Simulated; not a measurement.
# Ru2Ce2Si2, PBE: a self-consistent calculation at fixed positions

Program: an electronic-structure code (development build), plane waves with its own PAW datasets. The cell matches entry 1536468 of the Crystallography Open Database, at 1.000 times its volume per atom.

## Input

Lengths are in Å, energies in eV and positions fractional. Keys for the starting density, mixing and convergence are left out.

```yaml
crystal:
  lattice:
    - [4.19702323, 0.0, 0.0]
    - [0.0, 4.19702323, 0.0]
    - [0.0, 0.0, 6.89403815]
  atoms:
    - { symbol: Ru, position: [0.75, 0.25, 0.0], spin: 2.0 }
    - { symbol: Ru, position: [0.25, 0.75, 0.0], spin: -2.0 }
    - { symbol: Ce, position: [0.25, 0.25, 0.676], spin: 1.0 }
    - { symbol: Ce, position: [0.75, 0.75, 0.324], spin: -1.0 }
    - { symbol: Si, position: [0.25, 0.25, 0.173], spin: 0.0 }
    - { symbol: Si, position: [0.75, 0.75, 0.827], spin: 0.0 }
kpoints:
  mp_grid: { grid: [4, 4, 3], shift: [0.0, 0.0, 0.5] }
magnetization:
  spin_polarized: true
scf:
  occupations: { method: cold, width: 0.0989 }
hamiltonian:
  pseudopotentials: { kind: paw }
  xc: pbe
basis:
  ecutwfc: 420
```

## Result

- Free energy: -26184.6132 eV per cell, -4364.1022 eV per atom (its zero depends on the PAW datasets)
- Energy extrapolated to zero smearing: -26184.6073 eV per cell
- Valence electrons: 64
- k-points at the start of the run: 18
- Spin: collinear
- Total spin moment of the cell: about -1.7 μB

Electrons near each atom are the smooth valence density's integral over a sphere (radii in Å: Ru 1.40, Ce 1.40, Si 1.40). The spheres may overlap, only waves up to 11 Å⁻¹ are summed, and the values aren't ionic charges. The spin moments are the program's own, from other spheres that don't overlap.

| Atom | Electrons | Spin moment, μB |
|---|---|---|
| Ru 1 | 15.47 | 0.04 |
| Ru 2 | 15.47 | 0.04 |
| Ce 3 | 9.37 | -0.69 |
| Ce 4 | 9.37 | -0.69 |
| Si 5 | 3.82 | 0.01 |
| Si 6 | 3.82 | 0.01 |

Long-wave Fourier components of the smooth valence density, as its integral over the cell times exp(-iG·r), in electrons:

| h k l | d, Å | Re | Im |
|---|---|---|---|
| 0 0 1 | 6.894 | 23.2 | 0.00 |
| 0 1 1 | 3.585 | 7.68 | 0.00 |
| 0 1 -1 | 3.585 | -7.68 | 0.00 |
| 1 0 1 | 3.585 | 7.68 | 0.00 |
| 1 0 -1 | 3.585 | -7.68 | 0.00 |
| 0 0 2 | 3.447 | 12.9 | 0.00 |
| 1 1 0 | 2.968 | 8.14 | 0.00 |
| 1 -1 0 | 2.968 | -8.14 | 0.00 |
| 1 1 1 | 2.726 | 20.3 | 0.00 |
| 1 1 -1 | 2.726 | 20.3 | 0.00 |
| 1 -1 1 | 2.726 | -20.3 | 0.00 |
| 1 -1 -1 | 2.726 | -20.3 | 0.00 |
| 0 1 2 | 2.664 | -6.90 | 0.00 |
| 0 1 -2 | 2.664 | 6.90 | 0.00 |

This state isn't known to be the ground state. An open f shell has many self-consistent states, and a run often ends in a higher one.
